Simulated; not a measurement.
# Ba3In2Br2O5, r2SCAN with spin-orbit coupling: a self-consistent calculation at fixed positions

Program: an electronic-structure code (development build), plane waves with its own PAW datasets. The cell is strained, with displaced atoms. It was generated, and needn't be a real material.

## Input

Lengths are in Å, energies in eV and positions fractional. Keys for the starting density, mixing and convergence are left out.

```yaml
crystal:
  lattice:
    - [-0.00691, 4.349142, -0.012216]
    - [4.359137, -0.00691, 0.0026]
    - [2.168214, 2.208233, -13.277488]
  atoms:
    - { symbol: Ba, position: [0.553824, 0.540625, 0.989972] }
    - { symbol: Ba, position: [0.370426, 0.357382, 0.299254] }
    - { symbol: Ba, position: [0.669408, 0.652181, 0.673509] }
    - { symbol: In, position: [0.090933, 0.065609, 0.827737] }
    - { symbol: In, position: [0.930441, 0.953384, 0.161977] }
    - { symbol: Br, position: [0.226415, 0.168455, 0.593517] }
    - { symbol: Br, position: [0.807061, 0.779616, 0.409924] }
    - { symbol: O, position: [0.625639, 0.081865, 0.827355] }
    - { symbol: O, position: [0.124631, 0.608733, 0.819427] }
    - { symbol: O, position: [0.457193, 0.875945, 0.166956] }
    - { symbol: O, position: [0.941918, 0.401338, 0.191286] }
    - { symbol: O, position: [0.008775, 0.009386, 0.992225] }
kpoints:
  mp_grid: { grid: [4, 4, 2], shift: [0.0, 0.5, 0.5] }
magnetization:
  noncollinear: true
  spin_orbit: true
scf:
  occupations: { method: fermi_dirac }
hamiltonian:
  pseudopotentials: { kind: paw_fr }
  xc: r2scan
basis:
  ecutwfc: 500
```

## Result

- Free energy: -37493.6925 eV per cell, -3124.4744 eV per atom (its zero depends on the PAW datasets)
- Energy extrapolated to zero smearing: -37493.6925 eV per cell
- Valence electrons: 100
- k-points at the start of the run: 16
- Spin: spinor wavefunctions, with every site's spin moment under 0.01 μB

Electrons near each atom are the smooth valence density's integral over a sphere (radii in Å: Ba 1.40, In 1.40, Br 1.40, O 0.95). The spheres may overlap, only waves up to 11 Å⁻¹ are summed, and the values aren't ionic charges.

| Atom | Electrons |
|---|---|
| Ba 1 | 7.29 |
| Ba 2 | 7.40 |
| Ba 3 | 7.35 |
| In 4 | 11.62 |
| In 5 | 11.49 |
| Br 6 | 6.17 |
| Br 7 | 6.14 |
| O 8 | 5.65 |
| O 9 | 5.66 |
| O 10 | 5.65 |
| O 11 | 5.68 |
| O 12 | 5.62 |

Long-wave Fourier components of the smooth valence density, as its integral over the cell times exp(-iG·r), in electrons:

| h k l | d, Å | Re | Im |
|---|---|---|---|
| 0 0 1 | 13.273 | 19.8 | 0.74 |
| 0 0 2 | 6.636 | -18.0 | -0.69 |
| 0 0 3 | 4.424 | -17.3 | 3.07 |
| 0 1 0 | 4.302 | 14.1 | 2.15 |
| 0 1 1 | 4.301 | 11.2 | 2.73 |
| 1 0 1 | 4.296 | 13.0 | 0.90 |
| 1 0 0 | 4.288 | 12.3 | 1.54 |
| 0 1 -1 | 3.912 | 7.67 | -1.77 |
| 1 0 2 | 3.912 | 1.70 | 3.07 |
| 0 1 2 | 3.909 | 3.09 | 1.42 |
| 1 0 -1 | 3.894 | 2.75 | 0.13 |
| 1 0 3 | 3.374 | -9.19 | 0.48 |
| 0 1 -2 | 3.371 | -5.22 | 3.43 |
| 0 1 3 | 3.367 | -8.45 | -2.27 |

This state isn't known to be the ground state.
